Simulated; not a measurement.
# In2Fe2N5P, a composed functional: a self-consistent calculation at fixed positions

Program: an electronic-structure code (development build), plane waves with its own PAW datasets. The cell is a crystal's, with a point defect. It was generated, and needn't be a real material.

## Input

Lengths are in Å, energies in eV and positions fractional. Keys for the starting density, mixing and convergence are left out.

```yaml
crystal:
  lattice:
    - [3.349994, 0.024193, 0.109371]
    - [-1.654045, 2.942496, -0.045546]
    - [0.400238, 0.03862, 12.05967]
  atoms:
    - { symbol: In, position: [0.924354, 0.957026, 0.009359] }
    - { symbol: In, position: [0.040237, 0.963137, 0.487952] }
    - { symbol: Fe, position: [0.708587, 0.350557, 0.246588] }
    - { symbol: Fe, position: [0.27755, 0.623067, 0.746054] }
    - { symbol: "N", position: [0.645743, 0.272259, 0.095569] }
    - { symbol: "N", position: [0.441077, 0.653393, 0.574433] }
    - { symbol: "N", position: [0.621229, 0.366174, 0.427865] }
    - { symbol: "N", position: [0.325697, 0.652572, 0.912767] }
    - { symbol: P, position: [0.016932, 0.96653, 0.242639] }
    - { symbol: "N", position: [0.009707, 0.018924, 0.742551] }
kpoints:
  mp_grid: { grid: [6, 6, 2], shift: [0.0, 0.5, 0.5] }
magnetization:
  spin_polarized: false
scf:
  occupations: { method: gaussian, width: 0.0577 }
  lower_state_search: "off"
hamiltonian:
  pseudopotentials: { kind: paw }
  xc: { exchange: r2scan, correlation: pbe }
total_charge: -1
basis:
  ecutwfc: 500
```

## Result

- Free energy: -22854.6258 eV per cell, -2285.4626 eV per atom (its zero depends on the PAW datasets)
- Energy extrapolated to zero smearing: -22854.6200 eV per cell
- Valence electrons: 89
- k-points at the start of the run: 36
- Spin: not polarised

Electrons near each atom are the smooth valence density's integral over a sphere (radii in Å: In 1.40, Fe 1.40, N 1.02, P 1.39). The spheres may overlap, only waves up to 11 Å⁻¹ are summed, and the values aren't ionic charges.

| Atom | Electrons |
|---|---|
| In 1 | 11.88 |
| In 2 | 12.36 |
| Fe 3 | 17.56 |
| Fe 4 | 16.35 |
| N 5 | 5.00 |
| N 6 | 4.82 |
| N 7 | 5.03 |
| N 8 | 4.78 |
| P 9 | 6.25 |
| N 10 | 4.78 |

Long-wave Fourier components of the smooth valence density, as its integral over the cell times exp(-iG·r), in electrons:

| h k l | d, Å | Re | Im |
|---|---|---|---|
| 0 0 1 | 12.040 | -0.60 | -1.63 |
| 0 0 2 | 6.020 | -6.18 | -1.97 |
| 0 0 3 | 4.013 | -2.35 | -4.49 |
| 0 0 4 | 3.010 | 36.0 | 4.09 |
| 0 1 0 | 2.954 | -2.12 | 1.97 |
| 1 0 0 | 2.928 | 4.67 | 1.96 |
| 1 -1 0 | 2.893 | 1.78 | -1.37 |
| 1 0 1 | 2.885 | 27.8 | 6.01 |
| 0 1 1 | 2.873 | -19.7 | -1.83 |
| 0 1 -1 | 2.865 | 22.9 | 0.48 |
| 1 -1 1 | 2.848 | -27.5 | 7.54 |
| 1 0 -1 | 2.807 | -24.7 | 2.48 |
| 1 -1 -1 | 2.779 | 20.8 | 2.37 |
| 1 0 2 | 2.698 | 11.0 | 3.26 |

This state isn't known to be the ground state.
